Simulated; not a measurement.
# Se8Nd4Cu4, PBE: a self-consistent calculation at fixed positions

Program: an electronic-structure code (development build), plane waves with its own PAW datasets. The cell is strained, with displaced atoms. It was generated, and needn't be a real material.

## Input

Lengths are in Å, energies in eV and positions fractional. Keys for the starting density, mixing and convergence are left out.

```yaml
crystal:
  lattice:
    - [6.639529, -0.009027, -0.015368]
    - [-0.010004, 7.383423, 0.026017]
    - [-0.918621, 0.025913, 6.95335]
  atoms:
    - { symbol: Se, position: [0.407815, 0.613581, 0.717023] }
    - { symbol: Se, position: [0.597677, 0.117655, 0.77907] }
    - { symbol: Se, position: [0.595863, 0.392727, 0.277749] }
    - { symbol: Se, position: [0.420928, 0.889095, 0.219538] }
    - { symbol: Nd, position: [0.805048, 0.044219, 0.196925] }
    - { symbol: Nd, position: [0.201695, 0.549262, 0.302979] }
    - { symbol: Nd, position: [0.19482, 0.948154, 0.790904] }
    - { symbol: Nd, position: [0.786707, 0.455092, 0.700012] }
    - { symbol: Cu, position: [0.458008, 0.155899, 0.464579] }
    - { symbol: Cu, position: [0.572011, 0.652498, 0.047394] }
    - { symbol: Cu, position: [0.575716, 0.832862, 0.551524] }
    - { symbol: Cu, position: [0.417943, 0.352642, 0.95342] }
    - { symbol: Se, position: [0.071002, 0.234189, 0.492267] }
    - { symbol: Se, position: [0.918088, 0.737549, 0.992681] }
    - { symbol: Se, position: [0.926214, 0.779256, 0.503588] }
    - { symbol: Se, position: [0.083664, 0.272517, 0.998831] }
kpoints:
  mp_grid: { grid: [3, 3, 3], shift: [0.0, 0.0, 0.0] }
magnetization:
  spin_polarized: false
scf:
  occupations: { method: fermi_dirac }
  lower_state_search: "off"
hamiltonian:
  pseudopotentials: { kind: paw }
  xc: pbe
basis:
  ecutwfc: 420
```

## Result

- Free energy: -99590.0216 eV per cell, -6224.3764 eV per atom (its zero depends on the PAW datasets)
- Energy extrapolated to zero smearing: -99588.7494 eV per cell
- Valence electrons: 260
- k-points at the start of the run: 14
- Spin: not polarised

Electrons near each atom are the smooth valence density's integral over a sphere (radii in Å: Se 1.40, Nd 1.40, Cu 1.40). The spheres may overlap, only waves up to 11 Å⁻¹ are summed, and the values aren't ionic charges.

| Atom | Electrons |
|---|---|
| Se 1 | 15.26 |
| Se 2 | 15.21 |
| Se 3 | 15.20 |
| Se 4 | 15.19 |
| Nd 5 | 11.55 |
| Nd 6 | 11.52 |
| Nd 7 | 11.53 |
| Nd 8 | 11.56 |
| Cu 9 | 18.65 |
| Cu 10 | 18.69 |
| Cu 11 | 18.70 |
| Cu 12 | 18.67 |
| Se 13 | 15.12 |
| Se 14 | 15.18 |
| Se 15 | 15.19 |
| Se 16 | 15.16 |

Long-wave Fourier components of the smooth valence density, as its integral over the cell times exp(-iG·r), in electrons:

| h k l | d, Å | Re | Im |
|---|---|---|---|
| 0 1 0 | 7.383 | -1.76 | 1.76 |
| 0 0 1 | 6.951 | -0.93 | 2.32 |
| 1 0 0 | 6.580 | -47.9 | 4.58 |
| 1 0 -1 | 5.132 | 0.05 | -2.64 |
| 0 1 1 | 5.079 | -24.6 | 0.15 |
| 0 1 -1 | 5.043 | -22.7 | -0.70 |
| 1 -1 0 | 4.917 | 21.5 | 3.93 |
| 1 1 0 | 4.908 | -14.9 | 2.96 |
| 1 0 1 | 4.489 | 1.94 | -3.62 |
| 1 -1 -1 | 4.227 | 18.3 | -0.14 |
| 1 1 -1 | 4.201 | 15.0 | -1.59 |
| 1 1 1 | 3.842 | 21.3 | -0.50 |
| 1 -1 1 | 3.830 | 33.3 | 1.95 |
| 0 2 0 | 3.692 | -36.4 | 2.82 |

This state isn't known to be the ground state.
